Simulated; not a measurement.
# Na2Ir2Hg, a composed functional: a self-consistent calculation at fixed positions

Program: an electronic-structure code (development build), plane waves with its own PAW datasets. The cell is a known structure type with other elements put in, at an estimated volume. It was generated, and needn't be a real material.

## Input

Lengths are in Å, energies in eV and positions fractional. Keys for the starting density, mixing and convergence are left out.

```yaml
crystal:
  lattice:
    - [0.0, 3.63913685, 0.0]
    - [3.63913685, 0.0, 0.0]
    - [1.81956893, 1.81956893, -7.08674088]
  atoms:
    - { symbol: Na, position: [0.325, 0.325, 0.35] }
    - { symbol: Na, position: [0.675, 0.675, 0.65] }
    - { symbol: Ir, position: [0.147, 0.147, 0.706] }
    - { symbol: Ir, position: [0.853, 0.853, 0.294] }
    - { symbol: Hg, position: [0.0, 0.0, 0.0] }
kpoints:
  mp_grid: { grid: [5, 5, 3], shift: [0.0, 0.0, 0.5] }
magnetization:
  spin_polarized: false
scf:
  occupations: { method: methfessel_paxton, width: 0.0342 }
  lower_state_search: "off"
hamiltonian:
  pseudopotentials: { kind: paw }
  xc: { exchange: { slater: 0.87, rpw86: 0.13 }, correlation: pbesol }
basis:
  ecutwfc: 420
```

## Result

- Free energy: -39707.9799 eV per cell, -7941.5960 eV per atom (its zero depends on the PAW datasets)
- Energy extrapolated to zero smearing: -39707.9801 eV per cell
- Valence electrons: 72
- k-points at the start of the run: 24
- Spin: not polarised

Electrons near each atom are the smooth valence density's integral over a sphere (radii in Å: Na 1.40, Ir 1.40, Hg 1.40). The spheres may overlap, only waves up to 11 Å⁻¹ are summed, and the values aren't ionic charges.

| Atom | Electrons |
|---|---|
| Na 1 | 8.90 |
| Na 2 | 8.90 |
| Ir 3 | 16.38 |
| Ir 4 | 16.38 |
| Hg 5 | 19.81 |

Long-wave Fourier components of the smooth valence density, as its integral over the cell times exp(-iG·r), in electrons:

| h k l | d, Å | Re | Im |
|---|---|---|---|
| 0 0 1 | 7.087 | -0.05 | 0.00 |
| 0 0 2 | 3.543 | -10.1 | 0.00 |
| 0 1 0 | 3.525 | 21.4 | 0.00 |
| 0 1 1 | 3.525 | 21.4 | 0.00 |
| 1 0 0 | 3.525 | 21.4 | 0.00 |
| 1 0 1 | 3.525 | 21.4 | 0.00 |
| 0 1 2 | 2.883 | 7.11 | 0.00 |
| 0 1 -1 | 2.883 | 7.11 | 0.00 |
| 1 0 2 | 2.883 | 7.11 | 0.00 |
| 1 0 -1 | 2.883 | 7.11 | 0.00 |
| 1 -1 0 | 2.573 | 39.7 | 0.00 |
| 1 1 1 | 2.573 | 39.7 | 0.00 |
| 1 -1 -1 | 2.419 | -1.12 | 0.00 |
| 1 1 0 | 2.419 | -1.12 | 0.00 |

This state isn't known to be the ground state.
